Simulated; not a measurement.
# Ca4H8, r2SCAN: a self-consistent calculation at fixed positions

Program: an electronic-structure code (development build), plane waves with its own PAW datasets. The cell is disordered. It was generated, and needn't be a real material.

## Input

Lengths are in Å, energies in eV and positions fractional. Keys for the starting density, mixing and convergence are left out.

```yaml
crystal:
  lattice:
    - [6.470757, 1.035771, -0.238762]
    - [-0.512187, 5.863825, -0.704753]
    - [0.519267, 0.30688, 4.29558]
  atoms:
    - { symbol: Ca, position: [0.699328, 0.857318, 0.296123] }
    - { symbol: Ca, position: [0.507674, 0.297832, 0.930309] }
    - { symbol: Ca, position: [0.292563, 0.813153, 0.796334] }
    - { symbol: Ca, position: [0.938592, 0.334611, 0.316301] }
    - { symbol: H, position: [0.847639, 0.820637, 0.771789] }
    - { symbol: H, position: [0.977092, 0.48261, 0.821133] }
    - { symbol: H, position: [0.682471, 0.563344, 0.642363] }
    - { symbol: H, position: [0.776893, 0.539528, 0.937844] }
    - { symbol: H, position: [0.411556, 0.605885, 0.304399] }
    - { symbol: H, position: [0.970878, 0.696121, 0.950358] }
    - { symbol: H, position: [0.219879, 0.536149, 0.149183] }
    - { symbol: H, position: [0.112198, 0.669007, 0.388221] }
kpoints:
  mp_grid: { grid: [3, 3, 4], shift: [0.5, 0.0, 0.5] }
magnetization:
  spin_polarized: false
scf:
  occupations: { method: gaussian, width: 0.0883 }
  lower_state_search: "off"
hamiltonian:
  pseudopotentials: { kind: paw }
  xc: r2scan
basis:
  ecutwfc: 500
```

## Result

- Free energy: -7410.4055 eV per cell, -617.5338 eV per atom (its zero depends on the PAW datasets)
- Energy extrapolated to zero smearing: -7410.4001 eV per cell
- Valence electrons: 48
- k-points at the start of the run: 18
- Spin: not polarised

Electrons near each atom are the smooth valence density's integral over a sphere (radii in Å: Ca 1.40, H 0.66). The spheres may overlap, only waves up to 11 Å⁻¹ are summed, and the values aren't ionic charges.

| Atom | Electrons |
|---|---|
| Ca 1 | 8.49 |
| Ca 2 | 8.45 |
| Ca 3 | 8.39 |
| Ca 4 | 8.43 |
| H 5 | 0.57 |
| H 6 | 0.57 |
| H 7 | 0.62 |
| H 8 | 0.61 |
| H 9 | 0.61 |
| H 10 | 0.59 |
| H 11 | 0.60 |
| H 12 | 0.59 |

Long-wave Fourier components of the smooth valence density, as the integral over the cell of the density times exp(-iG·r), in electrons:

| h k l | d, Å | Re | Im |
|---|---|---|---|
| 1 0 0 | 6.507 | -3.33 | 4.30 |
| 0 1 0 | 5.899 | -3.03 | 2.89 |
| 1 1 0 | 4.559 | -0.70 | -1.05 |
| 0 0 1 | 4.309 | 4.60 | -2.84 |
| 1 -1 0 | 4.204 | -7.22 | 1.29 |
| 1 0 1 | 3.767 | 4.10 | -10.3 |
| 0 1 -1 | 3.594 | 1.67 | -3.94 |
| 1 0 -1 | 3.441 | -16.9 | 2.67 |
| 0 1 1 | 3.376 | -4.70 | -1.93 |
| 2 0 0 | 3.254 | -0.05 | 3.37 |
| 1 -1 1 | 3.190 | 13.3 | -11.6 |
| 1 1 1 | 3.160 | 2.50 | 15.4 |
| 1 1 -1 | 3.104 | 4.86 | -3.14 |
| 2 1 0 | 2.952 | -5.42 | -18.5 |

This state isn't known to be the ground state.
